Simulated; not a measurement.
# TeDyO4Bi2, r2SCAN: a self-consistent calculation at fixed positions

Program: an electronic-structure code (development build), plane waves with its own PAW datasets. The cell is a known structure type with other elements put in, then strained and with its atoms displaced. It was generated, and needn't be a real material.

## Input

Lengths are in Å, energies in eV and positions fractional. Keys for the starting density, mixing and convergence are left out.

```yaml
crystal:
  lattice:
    - [3.805893, -0.005429, -0.045806]
    - [-0.005429, 3.882027, 0.163644]
    - [-0.112697, 0.40262, 9.721391]
  atoms:
    - { symbol: Te, position: [0.010362, 0.025583, 0.508489] }
    - { symbol: Dy, position: [0.972091, 0.006532, 0.000502], spin: 5.0 }
    - { symbol: O, position: [0.474713, 0.985191, 0.86759] }
    - { symbol: O, position: [0.004418, 0.481237, 0.859779] }
    - { symbol: O, position: [0.493938, 0.978186, 0.130247] }
    - { symbol: O, position: [0.966204, 0.492575, 0.142415] }
    - { symbol: Bi, position: [0.491599, 0.46736, 0.739718] }
    - { symbol: Bi, position: [0.470087, 0.523415, 0.274074] }
kpoints:
  mp_grid: { grid: [5, 5, 2], shift: [0.0, 0.5, 0.5] }
magnetization:
  spin_polarized: true
scf:
  occupations: { method: fermi_dirac }
hamiltonian:
  pseudopotentials: { kind: paw }
  xc: r2scan
basis:
  ecutwfc: 500
```

## Result

- Free energy: -44713.3966 eV per cell, -5589.1746 eV per atom (its zero depends on the PAW datasets)
- Energy extrapolated to zero smearing: -44713.3427 eV per cell
- Valence electrons: 90
- k-points at the start of the run: 25
- Spin: collinear
- Total spin moment of the cell: about 5.3 μB

Electrons near each atom are the smooth valence density's integral over a sphere (radii in Å: Te 1.40, Dy 1.40, O 0.95, Bi 1.40). The spheres may overlap, only waves up to 11 Å⁻¹ are summed, and the values aren't ionic charges. The spin moments are the program's own, from other spheres that don't overlap.

| Atom | Electrons | Spin moment, μB |
|---|---|---|
| Te 1 | 14.05 | 0.04 |
| Dy 2 | 17.83 | 5.08 |
| O 3 | 5.74 | 0.04 |
| O 4 | 5.74 | 0.03 |
| O 5 | 5.72 | 0.04 |
| O 6 | 5.69 | 0.03 |
| Bi 7 | 12.72 | 0.00 |
| Bi 8 | 12.65 | 0.00 |

Long-wave Fourier components of the smooth valence density, as its integral over the cell times exp(-iG·r), in electrons:

| h k l | d, Å | Re | Im |
|---|---|---|---|
| 0 0 1 | 9.694 | 16.2 | 0.87 |
| 0 0 2 | 4.847 | 3.88 | 0.41 |
| 0 1 0 | 3.872 | 6.60 | -2.64 |
| 1 0 0 | 3.805 | 6.34 | -0.59 |
| 0 1 1 | 3.704 | 9.66 | 2.05 |
| 1 0 -1 | 3.571 | 4.34 | 3.01 |
| 1 0 1 | 3.514 | 4.75 | 3.63 |
| 0 1 -1 | 3.497 | 2.24 | 0.68 |
| 0 0 3 | 3.231 | -7.22 | 0.74 |
| 0 1 2 | 3.156 | 39.3 | -3.96 |
| 1 0 -2 | 3.028 | 33.9 | 5.43 |
| 1 0 2 | 2.959 | 37.0 | 1.10 |
| 0 1 -2 | 2.909 | 36.9 | 0.89 |
| 1 -1 0 | 2.716 | 16.6 | 4.62 |

This state isn't known to be the ground state. An open f shell has many self-consistent states, and a run often ends in a higher one.
